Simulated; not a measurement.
# NiCu2O2, PBE: a self-consistent calculation at fixed positions

Program: an electronic-structure code (development build), plane waves with its own PAW datasets. The cell is a known structure type with other elements put in, at an estimated volume. It was generated, and needn't be a real material.

## Input

Lengths are in Å, energies in eV and positions fractional. Keys for the starting density, mixing and convergence are left out.

```yaml
crystal:
  lattice:
    - [2.724979, 0.0, 0.0]
    - [-1.362489, 0.786634, 7.477128]
    - [1.362489, -2.359903, 0.0]
  atoms:
    - { symbol: Ni, position: [0.0, 0.0, 0.0] }
    - { symbol: Cu, position: [0.21395, 0.64185, 0.21395] }
    - { symbol: Cu, position: [0.78605, 0.35815, 0.78605] }
    - { symbol: O, position: [0.37589, 0.12767, 0.37589] }
    - { symbol: O, position: [0.62411, 0.87233, 0.62411] }
kpoints:
  mp_grid: { grid: [8, 3, 8], shift: [0.5, 0.0, 0.5] }
magnetization:
  spin_polarized: false
scf:
  occupations: { method: fermi_dirac }
  lower_state_search: "off"
hamiltonian:
  pseudopotentials: { kind: paw }
  xc: pbe
basis:
  ecutwfc: 420
```

## Result

- Free energy: -20221.1982 eV per cell, -4044.2396 eV per atom (its zero depends on the PAW datasets)
- Energy extrapolated to zero smearing: -20221.1518 eV per cell
- Valence electrons: 68
- k-points at the start of the run: 56
- Spin: not polarised

Electrons near each atom are the smooth valence density's integral over a sphere (radii in Å: Ni 1.38, Cu 1.40, O 0.95). The spheres may overlap, only waves up to 11 Å⁻¹ are summed, and the values aren't ionic charges.

| Atom | Electrons |
|---|---|
| Ni 1 | 19.77 |
| Cu 2 | 18.50 |
| Cu 3 | 18.50 |
| O 4 | 5.76 |
| O 5 | 5.76 |

Long-wave Fourier components of the smooth valence density, as its integral over the cell times exp(-iG·r), in electrons:

| h k l | d, Å | Re | Im |
|---|---|---|---|
| 0 1 0 | 7.477 | 2.19 | 0.00 |
| 0 2 0 | 3.739 | 7.88 | 0.00 |
| 0 3 0 | 2.492 | 30.1 | 0.00 |
| 1 0 0 | 2.347 | 12.4 | 0.00 |
| 1 -1 1 | 2.347 | 12.4 | 0.00 |
| 0 0 1 | 2.347 | 12.4 | 0.00 |
| 1 0 1 | 2.309 | -10.9 | 0.00 |
| 1 -1 0 | 2.309 | -10.9 | 0.00 |
| 0 1 -1 | 2.309 | -10.9 | 0.00 |
| 1 1 0 | 2.175 | 19.4 | 0.00 |
| 1 -2 1 | 2.175 | 19.4 | 0.00 |
| 0 1 1 | 2.175 | 19.4 | 0.00 |
| 1 1 1 | 2.089 | 36.8 | 0.00 |
| 1 -2 0 | 2.089 | 36.8 | 0.00 |

This state isn't known to be the ground state.
